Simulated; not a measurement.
# Br8PdHg2Cs2, a composed functional: a self-consistent calculation at fixed positions

Program: an electronic-structure code (development build), plane waves with its own PAW datasets. The cell is a known structure type with other elements put in, at an estimated volume. It was generated, and needn't be a real material.

## Input

Lengths are in Å, energies in eV and positions fractional. Keys for the starting density, mixing and convergence are left out.

```yaml
crystal:
  lattice:
    - [5.970633, 3.575226, 0.0]
    - [5.970633, -3.575226, 0.0]
    - [3.445275, 0.0, -9.729149]
  atoms:
    - { symbol: Br, position: [0.9144, 0.9144, 0.695] }
    - { symbol: Br, position: [0.0856, 0.0856, 0.305] }
    - { symbol: Pd, position: [0.0, 0.0, 0.0] }
    - { symbol: Br, position: [0.3484, 0.3484, 0.4979] }
    - { symbol: Br, position: [0.6516, 0.6516, 0.5021] }
    - { symbol: Br, position: [0.8968, 0.373, 0.8663] }
    - { symbol: Br, position: [0.627, 0.1032, 0.1337] }
    - { symbol: Br, position: [0.1032, 0.627, 0.1337] }
    - { symbol: Br, position: [0.373, 0.8968, 0.8663] }
    - { symbol: Hg, position: [0.1321, 0.1321, 0.6074] }
    - { symbol: Hg, position: [0.8679, 0.8679, 0.3926] }
    - { symbol: Cs, position: [0.3973, 0.3973, 0.8335] }
    - { symbol: Cs, position: [0.6027, 0.6027, 0.1665] }
kpoints:
  mp_grid: { grid: [3, 3, 2], shift: [0.5, 0.5, 0.0] }
magnetization:
  spin_polarized: false
scf:
  occupations: { method: methfessel_paxton, width: 0.0414 }
  lower_state_search: "off"
hamiltonian:
  pseudopotentials: { kind: paw }
  xc: { exchange: { pbe: 0.57, rpbe: 0.43 }, correlation: pbe }
basis:
  ecutwfc: 420
```

## Result

- Free energy: -68263.3923 eV per cell, -5251.0302 eV per atom (its zero depends on the PAW datasets)
- Energy extrapolated to zero smearing: -68263.3923 eV per cell
- Valence electrons: 132
- k-points at the start of the run: 8
- Spin: not polarised

Electrons near each atom are the smooth valence density's integral over a sphere (radii in Å: Br 1.40, Pd 1.40, Hg 1.40, Cs 1.40). The spheres may overlap, only waves up to 11 Å⁻¹ are summed, and the values aren't ionic charges.

| Atom | Electrons |
|---|---|
| Br 1 | 6.09 |
| Br 2 | 6.09 |
| Pd 3 | 17.37 |
| Br 4 | 6.10 |
| Br 5 | 6.10 |
| Br 6 | 6.14 |
| Br 7 | 6.14 |
| Br 8 | 6.14 |
| Br 9 | 6.14 |
| Hg 10 | 18.54 |
| Hg 11 | 18.54 |
| Cs 12 | 6.72 |
| Cs 13 | 6.72 |

Long-wave Fourier components of the smooth valence density, as its integral over the cell times exp(-iG·r), in electrons:

| h k l | d, Å | Re | Im |
|---|---|---|---|
| 0 0 1 | 9.729 | -4.45 | 0.00 |
| 0 1 0 | 6.036 | 33.3 | 0.00 |
| 1 0 0 | 6.036 | 33.3 | 0.00 |
| 1 1 1 | 5.779 | 38.2 | 0.00 |
| 1 1 0 | 5.628 | 15.0 | 0.00 |
| 0 1 1 | 5.597 | 14.3 | 0.00 |
| 1 0 1 | 5.597 | 14.3 | 0.00 |
| 0 0 2 | 4.865 | 16.6 | 0.00 |
| 0 1 -1 | 4.761 | -20.0 | 0.00 |
| 1 0 -1 | 4.761 | -20.0 | 0.00 |
| 1 1 2 | 4.497 | -9.65 | 0.00 |
| 1 1 -1 | 4.290 | 0.99 | 0.00 |
| 0 1 2 | 4.170 | -1.36 | 0.00 |
| 1 0 2 | 4.170 | -1.36 | 0.00 |

This state isn't known to be the ground state.
